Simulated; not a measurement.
# O4Na4Cu4, PBE: a self-consistent calculation at fixed positions

Program: an electronic-structure code (development build), plane waves with its own PAW datasets. The cell is strained, with displaced atoms. It was generated, and needn't be a real material.

## Input

Lengths are in Å, energies in eV and positions fractional. Keys for the starting density, mixing and convergence are left out.

```yaml
crystal:
  lattice:
    - [-0.104248, -0.071794, 4.734655]
    - [4.547565, -4.639843, 2.336511]
    - [4.51318, 4.50121, -2.534485]
  atoms:
    - { symbol: O, position: [0.966777, 0.287635, 0.298229] }
    - { symbol: O, position: [0.300497, 0.703792, 0.294853] }
    - { symbol: O, position: [0.986795, 0.707691, 0.723396] }
    - { symbol: O, position: [0.672541, 0.299751, 0.721818] }
    - { symbol: Na, position: [0.212876, 0.327077, 0.675591] }
    - { symbol: Na, position: [0.491992, 0.313205, 0.335846] }
    - { symbol: Na, position: [0.809242, 0.670639, 0.319792] }
    - { symbol: Na, position: [0.495402, 0.677424, 0.66617] }
    - { symbol: Cu, position: [0.176863, 0.96182, 0.310757] }
    - { symbol: Cu, position: [0.157657, 0.713161, 0.009178] }
    - { symbol: Cu, position: [0.827427, 0.031979, 0.721778] }
    - { symbol: Cu, position: [0.865505, 0.280034, 0.991591] }
kpoints:
  mp_grid: { grid: [4, 3, 3], shift: [0.5, 0.5, 0.5] }
magnetization:
  spin_polarized: true
scf:
  occupations: { method: cold, width: 0.0177 }
hamiltonian:
  pseudopotentials: { kind: paw }
  xc: pbe
basis:
  ecutwfc: 420
```

## Result

- Free energy: -34716.3311 eV per cell, -2893.0276 eV per atom (its zero depends on the PAW datasets)
- Energy extrapolated to zero smearing: -34716.3311 eV per cell
- Valence electrons: 136
- k-points at the start of the run: 18
- Spin: collinear, with every site's spin moment under 0.01 μB

Electrons near each atom are the smooth valence density's integral over a sphere (radii in Å: O 0.95, Na 1.40, Cu 1.40). The spheres may overlap, only waves up to 11 Å⁻¹ are summed, and the values aren't ionic charges.

| Atom | Electrons |
|---|---|
| O 1 | 5.58 |
| O 2 | 5.78 |
| O 3 | 5.62 |
| O 4 | 5.81 |
| Na 5 | 8.52 |
| Na 6 | 8.33 |
| Na 7 | 8.35 |
| Na 8 | 8.37 |
| Cu 9 | 19.15 |
| Cu 10 | 19.26 |
| Cu 11 | 18.99 |
| Cu 12 | 19.25 |

Long-wave Fourier components of the smooth valence density, as the integral over the cell of the density times exp(-iG·r), in electrons:

| h k l | d, Å | Re | Im |
|---|---|---|---|
| 0 1 0 | 6.508 | 6.44 | 0.24 |
| 0 0 1 | 6.305 | 4.89 | 1.18 |
| 0 1 -1 | 4.531 | -16.8 | -1.03 |
| 0 1 1 | 4.525 | 0.52 | 0.03 |
| 1 0 -1 | 4.271 | 45.5 | 2.98 |
| 1 1 -1 | 4.248 | 41.5 | 1.47 |
| 1 0 0 | 4.140 | 30.5 | -1.34 |
| 1 1 0 | 4.117 | 41.8 | 0.78 |
| 0 2 0 | 3.254 | -32.9 | -0.82 |
| 0 0 2 | 3.153 | -26.5 | 6.81 |
| 1 -1 -1 | 3.139 | -0.15 | 1.67 |
| 1 0 -2 | 3.137 | 1.42 | -9.00 |
| 1 1 -2 | 3.129 | -7.50 | -8.86 |
| 1 2 -1 | 3.112 | -16.2 | 0.71 |

This state isn't known to be the ground state.
